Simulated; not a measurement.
# Ni4S4Tl2, PBE: a self-consistent calculation at fixed positions

Program: an electronic-structure code (development build), plane waves with its own PAW datasets. The cell is a slab in vacuum. It was generated, and needn't be a real material.

## Input

Lengths are in Å, energies in eV and positions fractional. Keys for the starting density, mixing and convergence are left out.

```yaml
crystal:
  lattice:
    - [3.688866, 0.0, 0.0]
    - [-0.010688, 3.699352, 0.0]
    - [0.0, 0.0, 28.44607462]
  atoms:
    - { symbol: Ni, position: [0.173098, 0.307022, 0.298811], spin: 2.0 }
    - { symbol: Ni, position: [0.571966, 0.776399, 0.52397503], spin: 2.0 }
    - { symbol: Ni, position: [0.74378, 0.810039, 0.30377755], spin: 2.0 }
    - { symbol: Ni, position: [0.131143, 0.288453, 0.5280259], spin: 2.0 }
    - { symbol: S, position: [0.175231, 0.780551, 0.47738674] }
    - { symbol: S, position: [0.566974, 0.310107, 0.701189] }
    - { symbol: S, position: [0.174471, 0.787249, 0.35098835] }
    - { symbol: S, position: [0.611272, 0.347756, 0.57378252] }
    - { symbol: Tl, position: [0.634991, 0.297376, 0.422837] }
    - { symbol: Tl, position: [0.138546, 0.804797, 0.6351201] }
kpoints:
  mp_grid: { grid: [5, 5, 1], shift: [0.5, 0.0, 0.0] }
magnetization:
  spin_polarized: true
scf:
  occupations: { method: fermi_dirac, width: 0.1316 }
hamiltonian:
  pseudopotentials: { kind: paw }
  xc: pbe
efield:
  axis: 3
  dipole_correction: true
basis:
  ecutwfc: 420
```

## Result

- Free energy: -49853.7714 eV per cell, -4985.3771 eV per atom (its zero depends on the PAW datasets)
- Energy extrapolated to zero smearing: -49853.4478 eV per cell
- Valence electrons: 122
- k-points at the start of the run: 13
- Spin: collinear
- Total spin moment of the cell: about -0.8 μB

Electrons near each atom are the smooth valence density's integral over a sphere (radii in Å: Ni 1.38, S 1.32, Tl 1.40). The spheres may overlap, only waves up to 11 Å⁻¹ are summed, and the values aren't ionic charges. The spin moments are the program's own, from other spheres that don't overlap.

| Atom | Electrons | Spin moment, μB |
|---|---|---|
| Ni 1 | 17.42 | 0.01 |
| Ni 2 | 18.24 | 0.00 |
| Ni 3 | 17.64 | 0.00 |
| Ni 4 | 17.93 | 0.00 |
| S 5 | 5.67 | 0.00 |
| S 6 | 4.87 | -0.66 |
| S 7 | 5.44 | 0.00 |
| S 8 | 5.50 | -0.01 |
| Tl 9 | 11.19 | 0.00 |
| Tl 10 | 11.15 | -0.02 |

Long-wave Fourier components of the smooth valence density, as its integral over the cell times exp(-iG·r), in electrons:

| h k l | d, Å | Re | Im |
|---|---|---|---|
| 0 0 1 | 28.446 | -83.2 | -21.8 |
| 0 0 2 | 14.223 | 13.3 | 7.03 |
| 0 0 3 | 9.482 | 10.1 | 28.9 |
| 0 0 4 | 7.112 | 21.7 | -40.0 |
| 0 0 5 | 5.689 | -47.5 | 14.2 |
| 0 0 6 | 4.741 | 26.4 | 9.54 |
| 0 0 7 | 4.064 | 12.3 | 5.07 |
| 0 1 0 | 3.699 | -2.30 | 0.72 |
| 1 0 0 | 3.689 | 0.28 | -5.32 |
| 0 1 1 | 3.668 | 0.12 | -0.65 |
| 0 1 -1 | 3.668 | 4.24 | -0.64 |
| 1 0 1 | 3.658 | 8.43 | -0.85 |
| 1 0 -1 | 3.658 | -1.38 | 9.80 |
| 0 1 2 | 3.580 | 2.37 | -1.85 |

This state isn't known to be the ground state.
